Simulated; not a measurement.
# Sr2Ni2O3, PBE +U: a self-consistent calculation at fixed positions

Program: an electronic-structure code (development build), plane waves with its own PAW datasets. The cell is a crystal's, with a point defect. It was generated, and needn't be a real material.

## Input

Lengths are in Å, energies in eV and positions fractional. Keys for the starting density, mixing and convergence are left out.

```yaml
crystal:
  lattice:
    - [3.566831, 0.008296, 0.007723]
    - [1.764462, -8.187924, -0.018267]
    - [-0.008443, -0.010589, -3.92877]
  atoms:
    - { symbol: Sr, position: [0.317674, 0.344168, 0.749637] }
    - { symbol: Sr, position: [0.644698, 0.65788, 0.26418] }
    - { symbol: Ni, position: [0.091441, 0.877817, 0.732944] }
    - { symbol: Ni, position: [0.899098, 0.097434, 0.203257] }
    - { symbol: O, position: [0.963855, 0.10212, 0.752044] }
    - { symbol: O, position: [0.091748, 0.894599, 0.212702] }
    - { symbol: O, position: [0.797831, 0.343533, 0.276617] }
kpoints:
  mp_grid: { grid: [5, 3, 5], shift: [0.5, 0.0, 0.5] }
magnetization:
  spin_polarized: true
scf:
  occupations: { method: cold, width: 0.0671 }
hamiltonian:
  pseudopotentials: { kind: paw }
  xc: pbe
  hubbard:
    projectors: all-electron-ortho-atomic
    sites: [{ species: Ni, l: d, u_eff: 6.48 }]
basis:
  ecutwfc: 420
```

## Result

- Free energy: -20466.8779 eV per cell, -2923.8397 eV per atom (its zero depends on the PAW datasets)
- Energy extrapolated to zero smearing: -20466.8780 eV per cell
- Valence electrons: 74
- k-points at the start of the run: 38
- Spin: collinear
- Total spin moment of the cell: about 0.3 μB

Electrons near each atom are the smooth valence density's integral over a sphere (radii in Å: Sr 1.40, Ni 1.38, O 0.95). The spheres may overlap, only waves up to 11 Å⁻¹ are summed, and the values aren't ionic charges. The spin moments are the program's own, from other spheres that don't overlap.

| Atom | Electrons | Spin moment, μB |
|---|---|---|
| Sr 1 | 8.08 | -0.01 |
| Sr 2 | 8.11 | -0.04 |
| Ni 3 | 18.09 | 0.71 |
| Ni 4 | 18.58 | -0.03 |
| O 5 | 5.74 | 0.01 |
| O 6 | 5.78 | -0.06 |
| O 7 | 5.61 | -0.01 |

Long-wave Fourier components of the smooth valence density, as its integral over the cell times exp(-iG·r), in electrons:

| h k l | d, Å | Re | Im |
|---|---|---|---|
| 0 1 0 | 8.192 | 22.9 | -2.62 |
| 0 2 0 | 4.096 | 1.37 | 6.03 |
| 0 0 1 | 3.929 | 2.57 | -4.11 |
| 0 1 1 | 3.550 | -3.08 | -0.60 |
| 0 1 -1 | 3.535 | 11.1 | -4.48 |
| 1 0 0 | 3.489 | 28.4 | 3.12 |
| 1 1 0 | 3.482 | 36.3 | -2.83 |
| 1 -1 0 | 2.993 | 16.4 | -1.42 |
| 1 2 0 | 2.980 | 28.8 | 3.31 |
| 0 2 1 | 2.843 | -18.7 | -6.43 |
| 0 2 -1 | 2.828 | 22.6 | -2.45 |
| 0 3 0 | 2.731 | -2.95 | -4.05 |
| 1 0 -1 | 2.615 | -18.8 | 0.33 |
| 1 1 -1 | 2.610 | 13.3 | 3.92 |

This state isn't known to be the ground state.
